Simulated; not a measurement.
# Rh4Sc4Ge4, PBE: a self-consistent calculation at fixed positions

Program: an electronic-structure code (development build), plane waves with its own PAW datasets. The cell is a known structure type with other elements put in, then strained and with its atoms displaced. It was generated, and needn't be a real material.

## Input

Lengths are in Å, energies in eV and positions fractional. Keys for the starting density, mixing and convergence are left out.

```yaml
crystal:
  lattice:
    - [7.005966, 0.003574, -0.000699]
    - [0.002149, 4.218865, 0.004263]
    - [-0.00067, 0.006796, 6.723054]
  atoms:
    - { symbol: Rh, position: [0.649251, 0.272733, 0.446432] }
    - { symbol: Rh, position: [0.864264, 0.693865, 0.902852] }
    - { symbol: Rh, position: [0.134541, 0.230997, 0.068256] }
    - { symbol: Rh, position: [0.379291, 0.681465, 0.56406] }
    - { symbol: Sc, position: [0.995667, 0.249477, 0.693765] }
    - { symbol: Sc, position: [0.511971, 0.764513, 0.186974] }
    - { symbol: Sc, position: [0.481653, 0.281981, 0.839053] }
    - { symbol: Sc, position: [0.020671, 0.729305, 0.318887] }
    - { symbol: Ge, position: [0.319912, 0.255727, 0.377421] }
    - { symbol: Ge, position: [0.177554, 0.714819, 0.891888] }
    - { symbol: Ge, position: [0.797531, 0.294849, 0.087105] }
    - { symbol: Ge, position: [0.709304, 0.739833, 0.603339] }
kpoints:
  mp_grid: { grid: [3, 4, 3], shift: [0.5, 0.0, 0.0] }
magnetization:
  spin_polarized: false
scf:
  occupations: { method: fermi_dirac }
  lower_state_search: "off"
hamiltonian:
  pseudopotentials: { kind: paw }
  xc: pbe
basis:
  ecutwfc: 420
```

## Result

- Free energy: -51342.2505 eV per cell, -4278.5209 eV per atom (its zero depends on the PAW datasets)
- Energy extrapolated to zero smearing: -51342.1273 eV per cell
- Valence electrons: 168
- k-points at the start of the run: 19
- Spin: not polarised

Electrons near each atom are the smooth valence density's integral over a sphere (radii in Å: Rh 1.40, Sc 1.40, Ge 1.40). The spheres may overlap, only waves up to 11 Å⁻¹ are summed, and the values aren't ionic charges.

| Atom | Electrons |
|---|---|
| Rh 1 | 16.63 |
| Rh 2 | 16.96 |
| Rh 3 | 16.66 |
| Rh 4 | 16.66 |
| Sc 5 | 9.74 |
| Sc 6 | 9.61 |
| Sc 7 | 9.63 |
| Sc 8 | 9.54 |
| Ge 9 | 13.58 |
| Ge 10 | 13.64 |
| Ge 11 | 13.62 |
| Ge 12 | 13.71 |

Long-wave Fourier components of the smooth valence density, as its integral over the cell times exp(-iG·r), in electrons:

| h k l | d, Å | Re | Im |
|---|---|---|---|
| 1 0 0 | 7.006 | 0.77 | 2.09 |
| 0 0 1 | 6.723 | 0.86 | 3.16 |
| 1 0 -1 | 4.851 | 36.8 | -7.00 |
| 1 0 1 | 4.850 | 27.7 | 1.71 |
| 0 1 0 | 4.219 | -19.3 | -1.67 |
| 1 1 0 | 3.616 | -0.08 | -1.20 |
| 1 -1 0 | 3.612 | 2.59 | -4.59 |
| 0 1 1 | 3.577 | -19.0 | -8.98 |
| 0 1 -1 | 3.570 | 20.2 | 2.13 |
| 2 0 0 | 3.503 | -9.14 | 0.21 |
| 0 0 2 | 3.361 | 21.1 | 4.44 |
| 1 1 1 | 3.187 | -11.1 | -5.02 |
| 1 -1 -1 | 3.185 | -3.60 | -7.82 |
| 1 1 -1 | 3.182 | -3.96 | -6.18 |

This state isn't known to be the ground state.
